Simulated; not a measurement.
# Mn2Sb2Pd4, LDA: a self-consistent calculation at fixed positions

Program: an electronic-structure code (development build), plane waves with its own PAW datasets. The cell is strained, with displaced atoms. It was generated, and needn't be a real material.

## Input

Lengths are in Å, energies in eV and positions fractional. Keys for the starting density, mixing and convergence are left out.

```yaml
crystal:
  lattice:
    - [-3.1201, -0.01566, 3.111297]
    - [3.171509, -0.009446, 3.162706]
    - [0.006215, 6.361933, -0.025106]
  atoms:
    - { symbol: Mn, position: [0.007147, 0.977923, 0.986769] }
    - { symbol: Mn, position: [0.459133, 0.424918, 0.475474] }
    - { symbol: Sb, position: [0.012677, 0.991561, 0.522593] }
    - { symbol: Sb, position: [0.529629, 0.473763, 0.018786] }
    - { symbol: Pd, position: [0.032115, 0.453225, 0.230548] }
    - { symbol: Pd, position: [0.460963, 0.008491, 0.739712] }
    - { symbol: Pd, position: [0.043204, 0.526992, 0.739963] }
    - { symbol: Pd, position: [0.514705, 0.991596, 0.272375] }
kpoints:
  mp_grid: { grid: [4, 4, 3], shift: [0.0, 0.0, 0.0] }
magnetization:
  spin_polarized: false
scf:
  occupations: { method: fermi_dirac }
  lower_state_search: "off"
hamiltonian:
  pseudopotentials: { kind: paw }
  xc: lda
basis:
  ecutwfc: 420
```

## Result

- Free energy: -47730.0070 eV per cell, -5966.2509 eV per atom (its zero depends on the PAW datasets)
- Energy extrapolated to zero smearing: -47729.7312 eV per cell
- Valence electrons: 132
- k-points at the start of the run: 26
- Spin: not polarised

Electrons near each atom are the smooth valence density's integral over a sphere (radii in Å: Mn 1.40, Sb 1.40, Pd 1.40). The spheres may overlap, only waves up to 11 Å⁻¹ are summed, and the values aren't ionic charges.

| Atom | Electrons |
|---|---|
| Mn 1 | 14.42 |
| Mn 2 | 14.70 |
| Sb 3 | 13.44 |
| Sb 4 | 13.29 |
| Pd 5 | 17.55 |
| Pd 6 | 17.60 |
| Pd 7 | 17.53 |
| Pd 8 | 17.53 |

Long-wave Fourier components of the smooth valence density, as the integral over the cell of the density times exp(-iG·r), in electrons:

| h k l | d, Å | Re | Im |
|---|---|---|---|
| 0 0 1 | 6.362 | -2.21 | -0.44 |
| 0 1 0 | 4.479 | 2.19 | -7.03 |
| 1 0 0 | 4.406 | 0.24 | -11.6 |
| 0 1 -1 | 3.670 | 3.94 | -0.90 |
| 0 1 1 | 3.655 | -7.85 | 8.78 |
| 1 0 -1 | 3.634 | 0.74 | -0.38 |
| 1 0 1 | 3.610 | 11.3 | 10.4 |
| 0 0 2 | 3.181 | -8.85 | -2.39 |
| 1 -1 0 | 3.146 | -7.37 | -3.50 |
| 1 1 0 | 3.137 | -9.84 | 9.99 |
| 1 1 -1 | 2.822 | 6.39 | -6.96 |
| 1 -1 -1 | 2.822 | -7.18 | 0.56 |
| 1 -1 1 | 2.817 | 10.1 | -2.39 |
| 1 1 1 | 2.804 | 1.94 | -5.04 |

This state isn't known to be the ground state. Spin polarisation was switched off, and a magnetic state may lie much lower.
